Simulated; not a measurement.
# P2Hg4O6, a composed functional: a self-consistent calculation at fixed positions

Program: an electronic-structure code (development build), plane waves with its own PAW datasets. The cell is a known structure type with other elements put in, then strained and with its atoms displaced. It was generated, and needn't be a real material.

## Input

Lengths are in Å, energies in eV and positions fractional. Keys for the starting density, mixing and convergence are left out.

```yaml
crystal:
  lattice:
    - [5.416416, 3.130834, -0.041049]
    - [5.415902, -3.129944, -0.028261]
    - [0.033686, 0.010764, -5.216376]
  atoms:
    - { symbol: P, position: [0.36108, 0.635667, 0.988888] }
    - { symbol: P, position: [0.636652, 0.36185, 0.503231] }
    - { symbol: Hg, position: [0.980023, 0.351175, 0.056519] }
    - { symbol: Hg, position: [0.013247, 0.65508, 0.564555] }
    - { symbol: Hg, position: [0.649336, 0.013673, 0.065097] }
    - { symbol: Hg, position: [0.349042, 0.985789, 0.566146] }
    - { symbol: O, position: [0.315509, 0.674628, 0.605365] }
    - { symbol: O, position: [0.670767, 0.318938, 0.122285] }
    - { symbol: O, position: [0.902004, 0.405554, 0.600245] }
    - { symbol: O, position: [0.095215, 0.597501, 0.086908] }
    - { symbol: O, position: [0.603679, 0.099657, 0.588164] }
    - { symbol: O, position: [0.389688, 0.902873, 0.096758] }
kpoints:
  mp_grid: { grid: [4, 4, 4], shift: [0.5, 0.5, 0.0] }
magnetization:
  spin_polarized: false
scf:
  occupations: { method: fermi_dirac, width: 0.0211 }
  lower_state_search: "off"
hamiltonian:
  pseudopotentials: { kind: paw }
  xc:
    exchange: { pbe: { weight: 1.0, kappa: 0.945, mu: 0.2553 } }
    correlation: pbe
basis:
  ecutwfc: 420
```

## Result

- Free energy: -60441.1805 eV per cell, -5036.7650 eV per atom (its zero depends on the PAW datasets)
- Energy extrapolated to zero smearing: -60441.1743 eV per cell
- Valence electrons: 126
- k-points at the start of the run: 32
- Spin: not polarised

Electrons near each atom are the smooth valence density's integral over a sphere (radii in Å: P 1.39, Hg 1.40, O 0.95). The spheres may overlap, only waves up to 11 Å⁻¹ are summed, and the values aren't ionic charges.

| Atom | Electrons |
|---|---|
| P 1 | 4.91 |
| P 2 | 5.00 |
| Hg 3 | 18.75 |
| Hg 4 | 18.83 |
| Hg 5 | 18.75 |
| Hg 6 | 18.71 |
| O 7 | 5.74 |
| O 8 | 5.72 |
| O 9 | 5.66 |
| O 10 | 5.66 |
| O 11 | 5.68 |
| O 12 | 5.64 |

Long-wave Fourier components of the smooth valence density, as its integral over the cell times exp(-iG·r), in electrons:

| h k l | d, Å | Re | Im |
|---|---|---|---|
| 1 0 0 | 5.421 | 5.01 | 0.27 |
| 0 1 0 | 5.420 | 4.86 | 0.33 |
| 1 1 0 | 5.416 | -23.2 | 0.58 |
| 0 0 1 | 5.216 | 0.10 | 0.90 |
| 1 1 1 | 3.781 | 0.00 | -1.50 |
| 1 0 1 | 3.777 | 10.3 | 18.9 |
| 0 1 1 | 3.764 | -9.96 | -18.7 |
| 0 1 -1 | 3.753 | 8.88 | -17.1 |
| 1 0 -1 | 3.740 | -9.43 | 16.3 |
| 1 1 -1 | 3.733 | -1.07 | -0.28 |
| 1 -1 0 | 3.130 | -58.1 | -1.32 |
| 2 1 0 | 3.128 | -28.0 | -0.89 |
| 1 2 0 | 3.127 | -27.9 | -0.21 |
| 2 0 0 | 2.710 | 14.6 | 0.52 |

This state isn't known to be the ground state.
